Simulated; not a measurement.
# RuNaO2, CAM-B3LYP: a self-consistent calculation at fixed positions

Program: an electronic-structure code (development build), plane waves with its own PAW datasets. The cell is strained, with displaced atoms. It was generated, and needn't be a real material.

## Input

Lengths are in Å, energies in eV and positions fractional. Keys for the starting density, mixing and convergence are left out.

```yaml
crystal:
  lattice:
    - [1.542553, 2.647643, -0.004532]
    - [-1.533215, 2.642252, -0.023061]
    - [0.030635, -1.792311, 5.603194]
  atoms:
    - { symbol: Ru, position: [0.500965, 0.553743, 0.510815], spin: 2.0 }
    - { symbol: Na, position: [0.982418, 0.980421, 0.98541] }
    - { symbol: O, position: [0.232041, 0.272609, 0.719907] }
    - { symbol: O, position: [0.795687, 0.758032, 0.305836] }
kpoints:
  mp_grid: { grid: [7, 7, 3], shift: [0, 0, 0] }
magnetization:
  spin_polarized: true
scf:
  occupations: { method: fermi_dirac }
hamiltonian:
  pseudopotentials: { kind: paw }
  xc: cam_b3lyp
basis:
  ecutwfc: 420
```

## Result

- Free energy: -8521.9052 eV per cell, -2130.4763 eV per atom (its zero depends on the PAW datasets)
- Energy extrapolated to zero smearing: -8521.9052 eV per cell
- Valence electrons: 37
- k-points at the start of the run: 74
- Spin: collinear
- Total spin moment of the cell: about 1.0 μB

Electrons near each atom are the smooth valence density's integral over a sphere (radii in Å: Ru 1.40, Na 1.40, O 0.95). The spheres may overlap, only waves up to 11 Å⁻¹ are summed, and the values aren't ionic charges. The spin moments are the program's own, from other spheres that don't overlap.

| Atom | Electrons | Spin moment, μB |
|---|---|---|
| Ru 1 | 15.20 | 0.69 |
| Na 2 | 8.48 | 0.00 |
| O 3 | 5.74 | 0.04 |
| O 4 | 5.72 | 0.04 |

Long-wave Fourier components of the smooth valence density, as the integral over the cell of the density times exp(-iG·r), in electrons:

| h k l | d, Å | Re | Im |
|---|---|---|---|
| 0 0 1 | 5.593 | -8.47 | 1.89 |
| 0 0 2 | 2.797 | 7.90 | 1.16 |
| 1 0 0 | 2.632 | -0.47 | 0.60 |
| 1 1 -1 | 2.617 | -0.83 | 3.06 |
| 0 1 0 | 2.616 | -1.96 | 3.53 |
| 0 1 -1 | 2.542 | 6.37 | -1.84 |
| 1 0 -1 | 2.534 | 6.30 | 0.67 |
| 1 1 0 | 2.515 | 5.83 | 0.16 |
| 1 0 1 | 2.254 | 18.8 | -0.41 |
| 1 1 -2 | 2.248 | 19.1 | -1.27 |
| 0 1 1 | 2.228 | 18.5 | -2.68 |
| 0 1 -2 | 2.098 | 2.80 | 1.19 |
| 1 0 -2 | 2.081 | 1.29 | -1.06 |
| 1 1 1 | 2.067 | 1.93 | 3.58 |

This state isn't known to be the ground state.
